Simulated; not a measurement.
# GaKO2, r2SCAN: a self-consistent calculation at fixed positions

Program: an electronic-structure code (development build), plane waves with its own PAW datasets. The cell is a known structure type with other elements put in, at an estimated volume, with no exact symmetry. It was generated, and needn't be a real material.

## Input

Lengths are in Å, energies in eV and positions fractional. Keys for the starting density, mixing and convergence are left out.

```yaml
crystal:
  lattice:
    - [3.32053699, -0.03862492, -0.04100716]
    - [-1.69371877, 2.88598641, 0.01851232]
    - [-1.74615419, 0.97067948, 6.06849426]
  atoms:
    - { symbol: Ga, position: [0.49889, 0.492222, 0.501668] }
    - { symbol: K, position: [0.988931, 0.986189, 0.991988] }
    - { symbol: O, position: [0.22276, 0.765539, 0.66849] }
    - { symbol: O, position: [0.77603, 0.235636, 0.332399] }
kpoints:
  mp_grid: { grid: [6, 6, 3], shift: [0.5, 0.5, 0.0] }
magnetization:
  spin_polarized: false
scf:
  occupations: { method: methfessel_paxton, width: 0.0554 }
  lower_state_search: "off"
hamiltonian:
  pseudopotentials: { kind: paw }
  xc: r2scan
basis:
  ecutwfc: 500
```

## Result

- Free energy: -6471.6184 eV per cell, -1617.9046 eV per atom (its zero depends on the PAW datasets)
- Energy extrapolated to zero smearing: -6471.6184 eV per cell
- Valence electrons: 34
- k-points at the start of the run: 54
- Spin: not polarised

Electrons near each atom are the smooth valence density's integral over a sphere (radii in Å: Ga 1.40, K 1.40, O 0.95). The spheres may overlap, only waves up to 11 Å⁻¹ are summed, and the values aren't ionic charges.

| Atom | Electrons |
|---|---|
| Ga 1 | 11.91 |
| K 2 | 7.91 |
| O 3 | 5.63 |
| O 4 | 5.62 |

Long-wave Fourier components of the smooth valence density, as the integral over the cell of the density times exp(-iG·r), in electrons:

| h k l | d, Å | Re | Im |
|---|---|---|---|
| 0 0 1 | 6.047 | -9.68 | 0.50 |
| 0 0 2 | 3.024 | 9.25 | 0.35 |
| 1 -1 -1 | 2.875 | -1.67 | -0.03 |
| 0 1 0 | 2.832 | -3.08 | -0.01 |
| 1 0 0 | 2.800 | -2.46 | 0.27 |
| 1 -1 0 | 2.747 | 4.91 | -0.50 |
| 0 1 1 | 2.732 | 5.32 | 1.01 |
| 1 0 -1 | 2.731 | 5.12 | 0.18 |
| 1 -1 -2 | 2.468 | 17.8 | -0.57 |
| 0 1 -1 | 2.425 | 18.2 | 0.61 |
| 1 0 1 | 2.386 | 17.6 | 0.45 |
| 1 0 -2 | 2.263 | 1.30 | -0.27 |
| 0 1 2 | 2.247 | 1.52 | 0.40 |
| 1 -1 1 | 2.244 | 0.85 | 0.54 |

This state isn't known to be the ground state.
